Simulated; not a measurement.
# CBi, PBE: a self-consistent calculation at fixed positions

Program: an electronic-structure code (development build), plane waves with its own PAW datasets. The cell is a known structure type with other elements put in, at an estimated volume. It was generated, and needn't be a real material.

## Input

Lengths are in Å, energies in eV and positions fractional. Keys for the starting density, mixing and convergence are left out.

```yaml
crystal:
  lattice:
    - [0.0, 2.743016, 2.743016]
    - [2.743016, 0.0, 2.743016]
    - [2.743016, 2.743016, 0.0]
  atoms:
    - { symbol: C, position: [0.0, 0.0, 0.0] }
    - { symbol: Bi, position: [0.5, 0.5, 0.5] }
kpoints:
  mp_grid: { grid: [6, 6, 6], shift: [0.0, 0.0, 0.0] }
magnetization:
  spin_polarized: false
scf:
  occupations: { method: fermi_dirac }
  lower_state_search: "off"
hamiltonian:
  pseudopotentials: { kind: paw }
  xc: pbe
basis:
  ecutwfc: 420
```

## Result

- Free energy: -12643.7311 eV per cell, -6321.8656 eV per atom (its zero depends on the PAW datasets)
- Energy extrapolated to zero smearing: -12643.7063 eV per cell
- Valence electrons: 19
- k-points at the start of the run: 16
- Spin: not polarised

Electrons near each atom are the smooth valence density's integral over a sphere (radii in Å: C 1.06, Bi 1.40). The spheres may overlap, only waves up to 11 Å⁻¹ are summed, and the values aren't ionic charges.

| Atom | Electrons |
|---|---|
| C 1 | 3.27 |
| Bi 2 | 12.61 |

Long-wave Fourier components of the smooth valence density, as its integral over the cell times exp(-iG·r), in electrons:

| h k l | d, Å | Re | Im |
|---|---|---|---|
| 0 0 1 | 3.167 | -5.83 | 0.00 |
| 0 1 0 | 3.167 | -5.83 | 0.00 |
| 1 0 0 | 3.167 | -5.83 | 0.00 |
| 1 1 1 | 3.167 | -5.83 | 0.00 |
| 0 1 1 | 2.743 | 9.14 | 0.00 |
| 1 0 1 | 2.743 | 9.14 | 0.00 |
| 1 1 0 | 2.743 | 9.14 | 0.00 |
| 0 1 -1 | 1.940 | 5.12 | 0.00 |
| 1 0 -1 | 1.940 | 5.12 | 0.00 |
| 1 1 2 | 1.940 | 5.12 | 0.00 |
| 1 2 1 | 1.940 | 5.12 | 0.00 |
| 1 -1 0 | 1.940 | 5.12 | 0.00 |
| 2 1 1 | 1.940 | 5.12 | 0.00 |
| 0 1 2 | 1.654 | -2.37 | 0.00 |

This state isn't known to be the ground state.
